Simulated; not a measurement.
# Ho4Ni4Sn4, PBE: a self-consistent calculation at fixed positions

Program: an electronic-structure code (development build), plane waves with its own PAW datasets. The cell is a known structure type with other elements put in, at an estimated volume. It was generated, and needn't be a real material.

## Input

Lengths are in Å, energies in eV and positions fractional. Keys for the starting density, mixing and convergence are left out.

```yaml
crystal:
  lattice:
    - [6.971322, 0.0, 0.0]
    - [0.0, 4.412938, 0.0]
    - [0.0, 0.0, 7.625165]
  atoms:
    - { symbol: Ho, position: [0.0, 0.25, 0.7] }
    - { symbol: Ho, position: [0.5, 0.75, 0.2] }
    - { symbol: Ho, position: [0.5, 0.25, 0.8] }
    - { symbol: Ho, position: [0.0, 0.75, 0.3] }
    - { symbol: Ni, position: [0.199, 0.25, 0.09] }
    - { symbol: Ni, position: [0.301, 0.75, 0.59] }
    - { symbol: Ni, position: [0.699, 0.25, 0.41] }
    - { symbol: Ni, position: [0.801, 0.75, 0.91] }
    - { symbol: Sn, position: [0.301, 0.25, 0.41] }
    - { symbol: Sn, position: [0.199, 0.75, 0.91] }
    - { symbol: Sn, position: [0.801, 0.25, 0.09] }
    - { symbol: Sn, position: [0.699, 0.75, 0.59] }
kpoints:
  mp_grid: { grid: [3, 4, 3], shift: [0.0, 0.5, 0.0] }
magnetization:
  spin_polarized: false
scf:
  occupations: { method: fermi_dirac }
  lower_state_search: "off"
hamiltonian:
  pseudopotentials: { kind: paw }
  xc: pbe
basis:
  ecutwfc: 420
```

## Result

- Free energy: -92730.6383 eV per cell, -7727.5532 eV per atom (its zero depends on the PAW datasets)
- Energy extrapolated to zero smearing: -92729.2484 eV per cell
- Valence electrons: 212
- k-points at the start of the run: 8
- Spin: not polarised

Electrons near each atom are the smooth valence density's integral over a sphere (radii in Å: Ho 1.40, Ni 1.38, Sn 1.40). The spheres may overlap, only waves up to 11 Å⁻¹ are summed, and the values aren't ionic charges.

| Atom | Electrons |
|---|---|
| Ho 1 | 19.04 |
| Ho 2 | 19.04 |
| Ho 3 | 19.04 |
| Ho 4 | 19.04 |
| Ni 5 | 17.70 |
| Ni 6 | 17.70 |
| Ni 7 | 17.70 |
| Ni 8 | 17.70 |
| Sn 9 | 12.53 |
| Sn 10 | 12.53 |
| Sn 11 | 12.53 |
| Sn 12 | 12.53 |

Long-wave Fourier components of the smooth valence density, as its integral over the cell times exp(-iG·r), in electrons:

| h k l | d, Å | Re | Im |
|---|---|---|---|
| 1 0 1 | 5.145 | 7.60 | 0.00 |
| 1 0 -1 | 5.145 | 7.60 | 0.00 |
| 0 1 1 | 3.819 | 6.21 | 0.00 |
| 0 1 -1 | 3.819 | -6.21 | 0.00 |
| 0 0 2 | 3.813 | -8.36 | 0.00 |
| 2 0 0 | 3.486 | -16.8 | 0.00 |
| 1 1 1 | 3.350 | -17.3 | 0.00 |
| 1 1 -1 | 3.350 | -17.3 | 0.00 |
| 1 -1 1 | 3.350 | 17.3 | 0.00 |
| 1 -1 -1 | 3.350 | 17.3 | 0.00 |
| 1 0 2 | 3.345 | -18.6 | 0.00 |
| 1 0 -2 | 3.345 | 18.6 | 0.00 |
| 2 0 1 | 3.170 | -6.92 | 0.00 |
| 2 0 -1 | 3.170 | 6.92 | 0.00 |

This state isn't known to be the ground state.
